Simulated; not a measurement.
# Re2N4F12, r2SCAN: a self-consistent calculation at fixed positions

Program: an electronic-structure code (development build), plane waves with its own PAW datasets. The cell is disordered. It was generated, and needn't be a real material.

## Input

Lengths are in Å, energies in eV and positions fractional. Keys for the starting density, mixing and convergence are left out.

```yaml
crystal:
  lattice:
    - [6.756362, 0.309828, 0.51768]
    - [0.977218, 7.07089, 0.335626]
    - [-0.090377, -1.093165, 6.418976]
  atoms:
    - { symbol: Re, position: [0.754064, 0.993048, 0.592646] }
    - { symbol: Re, position: [0.160736, 0.653541, 0.215472] }
    - { symbol: "N", position: [0.242086, 0.922476, 0.601788] }
    - { symbol: "N", position: [0.527203, 0.641444, 0.506074] }
    - { symbol: "N", position: [0.319879, 0.217272, 0.78966] }
    - { symbol: "N", position: [0.953979, 0.212899, 0.967112] }
    - { symbol: F, position: [0.734449, 0.448619, 0.727445] }
    - { symbol: F, position: [0.833837, 0.970783, 0.125851] }
    - { symbol: F, position: [0.539689, 0.730649, 0.87095] }
    - { symbol: F, position: [0.77536, 0.529213, 0.09009] }
    - { symbol: F, position: [0.090443, 0.136521, 0.377852] }
    - { symbol: F, position: [0.236902, 0.963235, 0.964382] }
    - { symbol: F, position: [0.537158, 0.034802, 0.008412] }
    - { symbol: F, position: [0.328895, 0.243731, 0.215693] }
    - { symbol: F, position: [0.07958, 0.701629, 0.762395] }
    - { symbol: F, position: [0.064313, 0.39914, 0.619722] }
    - { symbol: F, position: [0.527666, 0.38513, 0.983895] }
    - { symbol: F, position: [0.790076, 0.316506, 0.326101] }
kpoints:
  mp_grid: { grid: [3, 3, 3], shift: [0.5, 0.5, 0.0] }
magnetization:
  spin_polarized: false
scf:
  occupations: { method: fermi_dirac }
  lower_state_search: "off"
hamiltonian:
  pseudopotentials: { kind: paw }
  xc: r2scan
basis:
  ecutwfc: 500
```

## Result

- Free energy: -32941.2197 eV per cell, -1830.0678 eV per atom (its zero depends on the PAW datasets)
- Energy extrapolated to zero smearing: -32940.6944 eV per cell
- Valence electrons: 134
- k-points at the start of the run: 14
- Spin: not polarised

Electrons near each atom are the smooth valence density's integral over a sphere (radii in Å: Re 1.40, N 1.02, F 0.96). The spheres may overlap, only waves up to 11 Å⁻¹ are summed, and the values aren't ionic charges.

| Atom | Electrons |
|---|---|
| Re 1 | 12.46 |
| Re 2 | 12.45 |
| N 3 | 3.93 |
| N 4 | 3.91 |
| N 5 | 3.87 |
| N 6 | 3.82 |
| F 7 | 6.38 |
| F 8 | 6.45 |
| F 9 | 6.40 |
| F 10 | 6.41 |
| F 11 | 6.41 |
| F 12 | 6.43 |
| F 13 | 6.39 |
| F 14 | 6.41 |
| F 15 | 6.45 |
| F 16 | 6.39 |
| F 17 | 6.40 |
| F 18 | 6.41 |

Long-wave Fourier components of the smooth valence density, as its integral over the cell times exp(-iG·r), in electrons:

| h k l | d, Å | Re | Im |
|---|---|---|---|
| 0 1 0 | 6.959 | 3.91 | -4.94 |
| 1 0 0 | 6.646 | 6.14 | 3.41 |
| 0 0 1 | 6.444 | 12.6 | 1.74 |
| 1 1 0 | 5.350 | 5.31 | -2.57 |
| 0 1 -1 | 5.080 | 6.10 | 0.15 |
| 1 0 1 | 4.818 | -19.7 | -9.86 |
| 1 0 -1 | 4.455 | -8.15 | 4.49 |
| 0 1 1 | 4.441 | -8.30 | 4.05 |
| 1 -1 0 | 4.400 | -6.17 | -2.57 |
| 1 1 -1 | 4.200 | -8.29 | 6.20 |
| 1 1 1 | 4.037 | 6.70 | -4.84 |
| 1 -1 1 | 3.890 | -0.83 | -18.4 |
| 0 2 0 | 3.480 | 8.20 | -2.78 |
| 1 -1 -1 | 3.423 | -0.24 | -15.9 |

This state isn't known to be the ground state.
